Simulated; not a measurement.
# Cu4As4O13, r2SCAN: a self-consistent calculation at fixed positions

Program: an electronic-structure code (development build), plane waves with its own PAW datasets. The cell is a crystal's, with a point defect. It was generated, and needn't be a real material.

## Input

Lengths are in Å, energies in eV and positions fractional. Keys for the starting density, mixing and convergence are left out.

```yaml
crystal:
  lattice:
    - [3.606188, 4.252125, 0.073163]
    - [2.018219, -4.27418, 4.681159]
    - [5.392271, -4.399968, -4.689903]
  atoms:
    - { symbol: Cu, position: [0.3188, 0.584453, 0.089438] }
    - { symbol: Cu, position: [0.324429, 0.098009, 0.591366] }
    - { symbol: Cu, position: [0.689076, 0.895106, 0.408824] }
    - { symbol: Cu, position: [0.669724, 0.41356, 0.910306] }
    - { symbol: As, position: [0.17108, 0.533759, 0.647612] }
    - { symbol: As, position: [0.217892, 0.054173, 0.129695] }
    - { symbol: As, position: [0.778573, 0.935067, 0.831456] }
    - { symbol: As, position: [0.798831, 0.425542, 0.346791] }
    - { symbol: O, position: [0.011473, 0.0111, 0.999462] }
    - { symbol: O, position: [0.010812, 0.523066, 0.515631] }
    - { symbol: O, position: [0.424891, 0.821202, 0.591068] }
    - { symbol: O, position: [0.364739, 0.317526, 0.082932] }
    - { symbol: O, position: [0.598908, 0.668131, 0.923688] }
    - { symbol: O, position: [0.6138, 0.187391, 0.420223] }
    - { symbol: O, position: [0.399078, 0.903211, 0.184751] }
    - { symbol: O, position: [0.436312, 0.403309, 0.676076] }
    - { symbol: O, position: [0.932336, 0.947037, 0.649113] }
    - { symbol: O, position: [0.608728, 0.609447, 0.330997] }
    - { symbol: O, position: [0.617856, 0.114312, 0.808792] }
    - { symbol: O, position: [0.050235, 0.565824, 0.849205] }
    - { symbol: O, position: [0.056747, 0.036233, 0.327379] }
kpoints:
  mp_grid: { grid: [4, 3, 2], shift: [0.5, 0.5, 0.0] }
magnetization:
  spin_polarized: false
scf:
  occupations: { method: fermi_dirac }
  lower_state_search: "off"
hamiltonian:
  pseudopotentials: { kind: paw }
  xc: r2scan
basis:
  ecutwfc: 500
```

## Result

- Free energy: -53354.5980 eV per cell, -2540.6951 eV per atom (its zero depends on the PAW datasets)
- Energy extrapolated to zero smearing: -53354.4207 eV per cell
- Valence electrons: 214
- k-points at the start of the run: 12
- Spin: not polarised

Electrons near each atom are the smooth valence density's integral over a sphere (radii in Å: Cu 1.40, As 1.40, O 0.95). The spheres may overlap, only waves up to 11 Å⁻¹ are summed, and the values aren't ionic charges.

| Atom | Electrons |
|---|---|
| Cu 1 | 18.41 |
| Cu 2 | 18.25 |
| Cu 3 | 18.38 |
| Cu 4 | 18.53 |
| As 5 | 16.29 |
| As 6 | 16.83 |
| As 7 | 15.57 |
| As 8 | 15.10 |
| O 9 | 5.94 |
| O 10 | 6.26 |
| O 11 | 5.58 |
| O 12 | 5.83 |
| O 13 | 5.71 |
| O 14 | 5.81 |
| O 15 | 5.76 |
| O 16 | 5.53 |
| O 17 | 5.68 |
| O 18 | 5.62 |
| O 19 | 5.73 |
| O 20 | 5.57 |
| O 21 | 5.61 |

Long-wave Fourier components of the smooth valence density, as its integral over the cell times exp(-iG·r), in electrons:

| h k l | d, Å | Re | Im |
|---|---|---|---|
| 0 0 1 | 8.301 | -3.31 | 6.87 |
| 0 1 0 | 6.308 | 3.02 | 0.92 |
| 0 1 1 | 5.421 | -14.9 | -4.52 |
| 1 0 0 | 5.339 | -23.7 | 0.81 |
| 1 -1 0 | 4.818 | 7.60 | -1.00 |
| 0 1 -1 | 4.701 | -22.8 | 4.37 |
| 1 0 1 | 4.597 | -8.77 | -4.23 |
| 1 0 -1 | 4.391 | -0.19 | -10.3 |
| 1 -1 -1 | 4.293 | 17.6 | 2.52 |
| 0 0 2 | 4.150 | 14.5 | 0.82 |
| 1 -1 1 | 4.051 | 18.3 | -5.70 |
| 0 1 2 | 3.728 | -7.19 | -6.72 |
| 1 1 0 | 3.596 | -1.47 | 4.26 |
| 1 1 1 | 3.451 | 8.30 | -8.52 |

This state isn't known to be the ground state.
